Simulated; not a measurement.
# Bi8In8Sn4, PBE: a self-consistent calculation at fixed positions

Program: an electronic-structure code (development build), plane waves with its own PAW datasets. The cell is a crystal's, with a point defect. It was generated, and needn't be a real material.

## Input

Lengths are in Å, energies in eV and positions fractional. Keys for the starting density, mixing and convergence are left out.

```yaml
crystal:
  lattice:
    - [5.909133, 3.625879, -0.02841]
    - [-4.033495, 7.414697, -0.498226]
    - [2.225931, 0.688671, 9.857379]
  atoms:
    - { symbol: Bi, position: [0.090132, 0.269885, 0.223887] }
    - { symbol: Bi, position: [0.132897, 0.750401, 0.165514] }
    - { symbol: Bi, position: [0.632991, 0.02595, 0.180976] }
    - { symbol: In, position: [0.593169, 0.495749, 0.209807] }
    - { symbol: Bi, position: [0.354227, 0.010567, 0.815568] }
    - { symbol: Bi, position: [0.377428, 0.480385, 0.775795] }
    - { symbol: Bi, position: [0.926934, 0.286302, 0.80251] }
    - { symbol: Bi, position: [0.859608, 0.754975, 0.828037] }
    - { symbol: In, position: [0.283983, 0.255463, 0.581498] }
    - { symbol: Bi, position: [0.272227, 0.742519, 0.662371] }
    - { symbol: In, position: [0.794798, 0.021497, 0.627155] }
    - { symbol: In, position: [0.795711, 0.506921, 0.631479] }
    - { symbol: In, position: [0.175534, 0.00983, 0.374961] }
    - { symbol: In, position: [0.226991, 0.506738, 0.33749] }
    - { symbol: In, position: [0.711649, 0.286779, 0.356565] }
    - { symbol: In, position: [0.713797, 0.779024, 0.344389] }
    - { symbol: Sn, position: [0.023533, 0.996041, 0.967085] }
    - { symbol: Sn, position: [0.047566, 0.489217, 0.008135] }
    - { symbol: Sn, position: [0.539364, 0.233439, 0.99492] }
    - { symbol: Sn, position: [0.421216, 0.789766, 0.028071] }
kpoints:
  mp_grid: { grid: [3, 2, 2], shift: [0.0, 0.5, 0.0] }
magnetization:
  spin_polarized: false
scf:
  occupations: { method: fermi_dirac }
  lower_state_search: "off"
hamiltonian:
  pseudopotentials: { kind: paw }
  xc: pbe
basis:
  ecutwfc: 420
```

## Result

- Free energy: -168039.5810 eV per cell, -8401.9791 eV per atom (its zero depends on the PAW datasets)
- Energy extrapolated to zero smearing: -168039.4184 eV per cell
- Valence electrons: 280
- k-points at the start of the run: 6
- Spin: not polarised

Electrons near each atom are the smooth valence density's integral over a sphere (radii in Å: Bi 1.40, In 1.40, Sn 1.40). The spheres may overlap, only waves up to 11 Å⁻¹ are summed, and the values aren't ionic charges.

| Atom | Electrons |
|---|---|
| Bi 1 | 13.09 |
| Bi 2 | 13.36 |
| Bi 3 | 12.98 |
| In 4 | 11.61 |
| Bi 5 | 13.12 |
| Bi 6 | 13.02 |
| Bi 7 | 12.99 |
| Bi 8 | 12.94 |
| In 9 | 11.45 |
| Bi 10 | 12.96 |
| In 11 | 11.33 |
| In 12 | 11.44 |
| In 13 | 11.42 |
| In 14 | 11.64 |
| In 15 | 11.59 |
| In 16 | 11.39 |
| Sn 17 | 12.45 |
| Sn 18 | 12.31 |
| Sn 19 | 12.22 |
| Sn 20 | 12.62 |

Long-wave Fourier components of the smooth valence density, as its integral over the cell times exp(-iG·r), in electrons:

| h k l | d, Å | Re | Im |
|---|---|---|---|
| 0 0 1 | 9.816 | 25.1 | -1.21 |
| 0 1 0 | 8.386 | 0.02 | -5.10 |
| 0 1 -1 | 6.780 | 10.2 | 7.23 |
| 1 0 0 | 6.745 | 8.88 | -13.7 |
| 1 0 1 | 6.257 | 5.66 | -0.80 |
| 0 1 1 | 6.037 | 4.71 | 9.90 |
| 1 1 0 | 5.465 | 7.42 | 2.80 |
| 1 -1 0 | 5.069 | -8.96 | 4.12 |
| 1 0 -1 | 5.052 | -2.58 | -10.6 |
| 1 -1 1 | 5.023 | -12.2 | 0.38 |
| 1 1 1 | 5.007 | 5.27 | 2.87 |
| 0 0 2 | 4.908 | -36.2 | 0.85 |
| 1 1 -1 | 4.572 | -3.19 | 6.09 |
| 1 0 2 | 4.478 | -1.95 | 4.13 |

This state isn't known to be the ground state.
